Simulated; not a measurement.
# SHf2, r2SCAN: a self-consistent calculation at fixed positions

Program: an electronic-structure code (development build), plane waves with its own PAW datasets. The cell is a known structure type with other elements put in, then strained and with its atoms displaced. It was generated, and needn't be a real material.

## Input

Lengths are in Å, energies in eV and positions fractional. Keys for the starting density, mixing and convergence are left out.

```yaml
crystal:
  lattice:
    - [-0.04616, 3.36539, 3.259553]
    - [3.148725, -0.054285, 3.267678]
    - [3.154568, 3.379357, -0.060127]
  atoms:
    - { symbol: S, position: [0.051724, 0.029104, 0.950666] }
    - { symbol: Hf, position: [0.216586, 0.251848, 0.285565] }
    - { symbol: Hf, position: [0.77732, 0.712399, 0.774651] }
kpoints:
  mp_grid: { grid: [5, 5, 5], shift: [0.5, 0.0, 0.5] }
magnetization:
  spin_polarized: false
scf:
  occupations: { method: fermi_dirac }
  lower_state_search: "off"
hamiltonian:
  pseudopotentials: { kind: paw }
  xc: r2scan
basis:
  ecutwfc: 500
```

## Result

- Free energy: -32372.2644 eV per cell, -10790.7548 eV per atom (its zero depends on the PAW datasets)
- Energy extrapolated to zero smearing: -32372.2371 eV per cell
- Valence electrons: 58
- k-points at the start of the run: 63
- Spin: not polarised

Electrons near each atom are the smooth valence density's integral over a sphere (radii in Å: S 1.32, Hf 1.40). The spheres may overlap, only waves up to 11 Å⁻¹ are summed, and the values aren't ionic charges.

| Atom | Electrons |
|---|---|
| S 1 | 5.46 |
| Hf 2 | 23.90 |
| Hf 3 | 23.88 |

Long-wave Fourier components of the smooth valence density, as its integral over the cell times exp(-iG·r), in electrons:

| h k l | d, Å | Re | Im |
|---|---|---|---|
| 0 0 1 | 3.824 | 1.99 | 1.33 |
| 0 1 0 | 3.813 | -1.47 | -1.20 |
| 1 0 0 | 3.805 | 10.9 | -0.98 |
| 1 1 1 | 3.732 | 2.08 | -0.60 |
| 1 0 1 | 3.399 | -33.3 | 6.25 |
| 1 1 0 | 3.293 | -33.7 | -6.41 |
| 0 1 1 | 3.174 | -32.5 | 3.12 |
| 0 1 -1 | 2.390 | 29.1 | 7.85 |
| 2 1 1 | 2.341 | 29.2 | -1.83 |
| 1 -1 0 | 2.334 | 28.5 | -2.74 |
| 1 1 2 | 2.305 | 28.7 | -6.72 |
| 1 0 -1 | 2.304 | 27.9 | 4.84 |
| 1 2 1 | 2.267 | 28.7 | 1.00 |
| 1 -1 1 | 2.046 | 7.41 | -1.77 |

This state isn't known to be the ground state.
